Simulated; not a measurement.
# Cu2F4, PBE: a self-consistent calculation at fixed positions

Program: an electronic-structure code (development build), plane waves with its own PAW datasets. The cell is strained, with displaced atoms. It was generated, and needn't be a real material.

## Input

Lengths are in Å, energies in eV and positions fractional. Keys for the starting density, mixing and convergence are left out.

```yaml
crystal:
  lattice:
    - [4.633089, -0.008649, 0.005726]
    - [-0.008555, 4.573014, 0.008306]
    - [-0.385127, 0.006759, 3.335948]
  atoms:
    - { symbol: Cu, position: [0.996984, 0.997614, 0.990387] }
    - { symbol: Cu, position: [0.491422, 0.491523, 0.509632] }
    - { symbol: F, position: [0.290736, 0.297625, 0.028473] }
    - { symbol: F, position: [0.192711, 0.821609, 0.450595] }
    - { symbol: F, position: [0.700365, 0.68041, 0.966714] }
    - { symbol: F, position: [0.791347, 0.188207, 0.57125] }
kpoints:
  mp_grid: { grid: [4, 4, 5], shift: [0.0, 0.5, 0.0] }
magnetization:
  spin_polarized: false
scf:
  occupations: { method: cold, width: 0.0128 }
  lower_state_search: "off"
hamiltonian:
  pseudopotentials: { kind: paw }
  xc: pbe
basis:
  ecutwfc: 420
```

## Result

- Free energy: -16481.3589 eV per cell, -2746.8932 eV per atom (its zero depends on the PAW datasets)
- Energy extrapolated to zero smearing: -16481.3588 eV per cell
- Valence electrons: 66
- k-points at the start of the run: 40
- Spin: not polarised

Electrons near each atom are the smooth valence density's integral over a sphere (radii in Å: Cu 1.40, F 0.96). The spheres may overlap, only waves up to 11 Å⁻¹ are summed, and the values aren't ionic charges.

| Atom | Electrons |
|---|---|
| Cu 1 | 19.04 |
| Cu 2 | 18.62 |
| F 3 | 6.69 |
| F 4 | 6.70 |
| F 5 | 6.68 |
| F 6 | 6.71 |

Long-wave Fourier components of the smooth valence density, as its integral over the cell times exp(-iG·r), in electrons:

| h k l | d, Å | Re | Im |
|---|---|---|---|
| 1 0 0 | 4.603 | 0.32 | -0.47 |
| 0 1 0 | 4.573 | 0.62 | -1.10 |
| 0 0 1 | 3.336 | 0.60 | 2.72 |
| 1 -1 0 | 3.250 | 32.5 | -1.08 |
| 1 1 0 | 3.239 | 31.9 | 1.43 |
| 1 0 -1 | 2.860 | 27.9 | 1.11 |
| 0 1 1 | 2.700 | 21.6 | 0.50 |
| 0 1 -1 | 2.691 | 18.2 | 0.56 |
| 1 0 1 | 2.567 | 15.9 | 0.89 |
| 1 -1 -1 | 2.430 | 17.9 | -0.70 |
| 1 1 -1 | 2.419 | -16.6 | -3.93 |
| 2 0 0 | 2.302 | 10.1 | 0.66 |
| 0 2 0 | 2.287 | 12.3 | 1.16 |
| 1 1 1 | 2.239 | -14.5 | 0.34 |

This state isn't known to be the ground state.
